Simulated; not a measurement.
# N8Zn2Ag4Ge2, r2SCAN: a self-consistent calculation at fixed positions

Program: an electronic-structure code (development build), plane waves with its own PAW datasets. The cell is a known structure type with other elements put in, at an estimated volume. It was generated, and needn't be a real material.

## Input

Lengths are in Å, energies in eV and positions fractional. Keys for the starting density, mixing and convergence are left out.

```yaml
crystal:
  lattice:
    - [7.270758, 0.0, 0.0]
    - [0.0, 5.723423, 0.0]
    - [0.024092, 0.0, 5.611843]
  atoms:
    - { symbol: "N", position: [0.265, 0.773, 0.337] }
    - { symbol: "N", position: [0.765, 0.227, 0.837] }
    - { symbol: Zn, position: [0.014, 0.189, 0.004] }
    - { symbol: Zn, position: [0.514, 0.811, 0.504] }
    - { symbol: "N", position: [0.737, 0.647, 0.427] }
    - { symbol: "N", position: [0.237, 0.353, 0.927] }
    - { symbol: "N", position: [0.537, 0.109, 0.391] }
    - { symbol: "N", position: [0.037, 0.891, 0.891] }
    - { symbol: Ag, position: [0.75, 0.698, 0.0] }
    - { symbol: Ag, position: [0.25, 0.302, 0.5] }
    - { symbol: Ge, position: [0.261, 0.684, 0.001] }
    - { symbol: Ge, position: [0.761, 0.316, 0.501] }
    - { symbol: "N", position: [0.927, 0.167, 0.334] }
    - { symbol: "N", position: [0.427, 0.833, 0.834] }
    - { symbol: Ag, position: [0.501, 0.199, 0.012] }
    - { symbol: Ag, position: [0.001, 0.801, 0.512] }
kpoints:
  mp_grid: { grid: [3, 3, 3], shift: [0.0, 0.0, 0.0] }
magnetization:
  spin_polarized: false
scf:
  occupations: { method: fermi_dirac }
  lower_state_search: "off"
hamiltonian:
  pseudopotentials: { kind: paw }
  xc: r2scan
basis:
  ecutwfc: 500
```

## Result

- Free energy: -48734.5419 eV per cell, -3045.9089 eV per atom (its zero depends on the PAW datasets)
- Energy extrapolated to zero smearing: -48734.3099 eV per cell
- Valence electrons: 168
- k-points at the start of the run: 10
- Spin: not polarised

Electrons near each atom are the smooth valence density's integral over a sphere (radii in Å: N 1.02, Zn 1.40, Ag 1.40, Ge 1.40). The spheres may overlap, only waves up to 11 Å⁻¹ are summed, and the values aren't ionic charges.

| Atom | Electrons |
|---|---|
| N 1 | 4.65 |
| N 2 | 4.65 |
| Zn 3 | 12.15 |
| Zn 4 | 12.15 |
| N 5 | 4.74 |
| N 6 | 4.74 |
| N 7 | 4.69 |
| N 8 | 4.69 |
| Ag 9 | 17.79 |
| Ag 10 | 17.79 |
| Ge 11 | 13.79 |
| Ge 12 | 13.79 |
| N 13 | 4.83 |
| N 14 | 4.83 |
| Ag 15 | 18.06 |
| Ag 16 | 18.06 |

Long-wave Fourier components of the smooth valence density, as its integral over the cell times exp(-iG·r), in electrons:

| h k l | d, Å | Re | Im |
|---|---|---|---|
| 0 1 0 | 5.723 | 5.32 | 0.00 |
| 1 1 0 | 4.497 | -3.98 | 6.89 |
| 1 -1 0 | 4.497 | 3.98 | -6.89 |
| 1 0 1 | 4.452 | -8.25 | 1.67 |
| 1 0 -1 | 4.433 | -9.98 | -1.17 |
| 0 1 1 | 4.007 | -2.08 | -0.07 |
| 0 1 -1 | 4.007 | 2.08 | -0.07 |
| 2 0 0 | 3.635 | -6.46 | 2.24 |
| 1 1 1 | 3.514 | 0.41 | 2.61 |
| 1 -1 1 | 3.514 | 0.41 | 2.61 |
| 1 1 -1 | 3.505 | 1.58 | 0.48 |
| 1 -1 -1 | 3.505 | 1.58 | 0.48 |
| 2 1 0 | 3.069 | 40.3 | -1.06 |
| 2 -1 0 | 3.069 | 40.3 | -1.06 |

This state isn't known to be the ground state.
